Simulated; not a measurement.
# Te6Ta4, PBE: a self-consistent calculation at fixed positions

Program: an electronic-structure code (development build), plane waves with its own PAW datasets. The cell matches entry 1539830 of the Crystallography Open Database, at 1.010 times its volume per atom.

## Input

Lengths are in Å, energies in eV and positions fractional. Keys for the starting density, mixing and convergence are left out.

```yaml
crystal:
  lattice:
    - [0.0, 3.506916, 0.0]
    - [0.372486, -1.753458, 7.244175]
    - [10.270398, -1.753458, 0.0]
  atoms:
    - { symbol: Te, position: [0.10522, 0.23811, 0.97233] }
    - { symbol: Te, position: [0.89478, 0.76189, 0.02767] }
    - { symbol: Ta, position: [0.2301, 0.07108, 0.38912] }
    - { symbol: Ta, position: [0.7699, 0.92892, 0.61088] }
    - { symbol: Ta, position: [0.41688, 0.97715, 0.85661] }
    - { symbol: Ta, position: [0.58312, 0.02285, 0.14339] }
    - { symbol: Te, position: [0.18734, 0.66164, 0.71304] }
    - { symbol: Te, position: [0.81266, 0.33836, 0.28696] }
    - { symbol: Te, position: [0.43128, 0.22389, 0.63867] }
    - { symbol: Te, position: [0.56872, 0.77611, 0.36133] }
kpoints:
  mp_grid: { grid: [5, 3, 2], shift: [0.5, 0.0, 0.5] }
magnetization:
  spin_polarized: false
scf:
  occupations: { method: fermi_dirac }
  lower_state_search: "off"
hamiltonian:
  pseudopotentials: { kind: paw }
  xc: pbe
basis:
  ecutwfc: 420
```

## Result

- Free energy: -81612.2982 eV per cell, -8161.2298 eV per atom (its zero depends on the PAW datasets)
- Energy extrapolated to zero smearing: -81612.2237 eV per cell
- Valence electrons: 148
- k-points at the start of the run: 15
- Spin: not polarised

Electrons near each atom are the smooth valence density's integral over a sphere (radii in Å: Te 1.40, Ta 1.40). The spheres may overlap, only waves up to 11 Å⁻¹ are summed, and the values aren't ionic charges.

| Atom | Electrons |
|---|---|
| Te 1 | 14.21 |
| Te 2 | 14.21 |
| Ta 3 | 11.23 |
| Ta 4 | 11.23 |
| Ta 5 | 11.18 |
| Ta 6 | 11.18 |
| Te 7 | 14.22 |
| Te 8 | 14.22 |
| Te 9 | 14.26 |
| Te 10 | 14.26 |

Long-wave Fourier components of the smooth valence density, as its integral over the cell times exp(-iG·r), in electrons:

| h k l | d, Å | Re | Im |
|---|---|---|---|
| 0 0 1 | 10.257 | -0.18 | 0.00 |
| 0 1 0 | 7.244 | 34.8 | 0.00 |
| 0 1 1 | 6.066 | -4.91 | 0.00 |
| 0 1 -1 | 5.779 | 6.34 | 0.00 |
| 0 0 2 | 5.128 | -4.34 | 0.00 |
| 0 1 2 | 4.291 | 10.2 | 0.00 |
| 0 1 -2 | 4.088 | 11.6 | 0.00 |
| 0 2 0 | 3.622 | -26.3 | 0.00 |
| 0 2 1 | 3.472 | 9.34 | 0.00 |
| 0 0 3 | 3.419 | 43.3 | 0.00 |
| 1 0 0 | 3.369 | -5.36 | 0.00 |
| 1 -1 -1 | 3.369 | -5.36 | 0.00 |
| 0 2 -1 | 3.362 | -16.5 | 0.00 |
| 1 0 -1 | 3.356 | -6.71 | 0.00 |

This state isn't known to be the ground state.
